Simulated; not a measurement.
# Pt2Mo, PBE: a self-consistent calculation at fixed positions

Program: an electronic-structure code (development build), plane waves with its own PAW datasets. The cell matches entry 1522847 of the Crystallography Open Database, at 1.032 times its volume per atom.

## Input

Lengths are in Å, energies in eV and positions fractional. Keys for the starting density, mixing and convergence are left out.

```yaml
crystal:
  lattice:
    - [0.0, 0.0, 3.979727]
    - [2.794298, 0.0, 0.0]
    - [1.397149, 4.191952, -1.989863]
  atoms:
    - { symbol: Pt, position: [0.353, 0.647, 0.706] }
    - { symbol: Pt, position: [0.647, 0.353, 0.294] }
    - { symbol: Mo, position: [0.0, 0.0, 0.0] }
kpoints:
  mp_grid: { grid: [5, 7, 4], shift: [0.5, 0.0, 0.5] }
magnetization:
  spin_polarized: false
scf:
  occupations: { method: gaussian, width: 0.2791 }
  lower_state_search: "off"
hamiltonian:
  pseudopotentials: { kind: paw }
  xc: pbe
basis:
  ecutwfc: 420
```

## Result

- Free energy: -30002.6773 eV per cell, -10000.8924 eV per atom (its zero depends on the PAW datasets)
- Energy extrapolated to zero smearing: -30002.6365 eV per cell
- Valence electrons: 50
- k-points at the start of the run: 70
- Spin: not polarised

Electrons near each atom are the smooth valence density's integral over a sphere (radii in Å: Pt 1.40, Mo 1.40). The spheres may overlap, only waves up to 11 Å⁻¹ are summed, and the values aren't ionic charges.

| Atom | Electrons |
|---|---|
| Pt 1 | 17.20 |
| Pt 2 | 17.20 |
| Mo 3 | 12.73 |

Long-wave Fourier components of the smooth valence density, as its integral over the cell times exp(-iG·r), in electrons:

| h k l | d, Å | Re | Im |
|---|---|---|---|
| 0 0 1 | 4.192 | 2.61 | 0.00 |
| 1 0 0 | 3.595 | -6.05 | 0.00 |
| 1 0 -1 | 3.595 | -6.05 | 0.00 |
| 0 1 0 | 2.651 | -4.88 | 0.00 |
| 0 1 1 | 2.651 | -4.88 | 0.00 |
| 1 0 1 | 2.287 | 20.0 | 0.00 |
| 1 0 -2 | 2.287 | 20.0 | 0.00 |
| 1 1 0 | 2.287 | 21.1 | 0.00 |
| 1 -1 -1 | 2.287 | 21.1 | 0.00 |
| 0 0 2 | 2.096 | -7.06 | 0.00 |
| 1 1 1 | 2.008 | 0.88 | 0.00 |
| 1 1 -1 | 2.008 | 0.88 | 0.00 |
| 1 -1 0 | 2.008 | 0.88 | 0.00 |
| 1 -1 -2 | 2.008 | 0.88 | 0.00 |

This state isn't known to be the ground state.
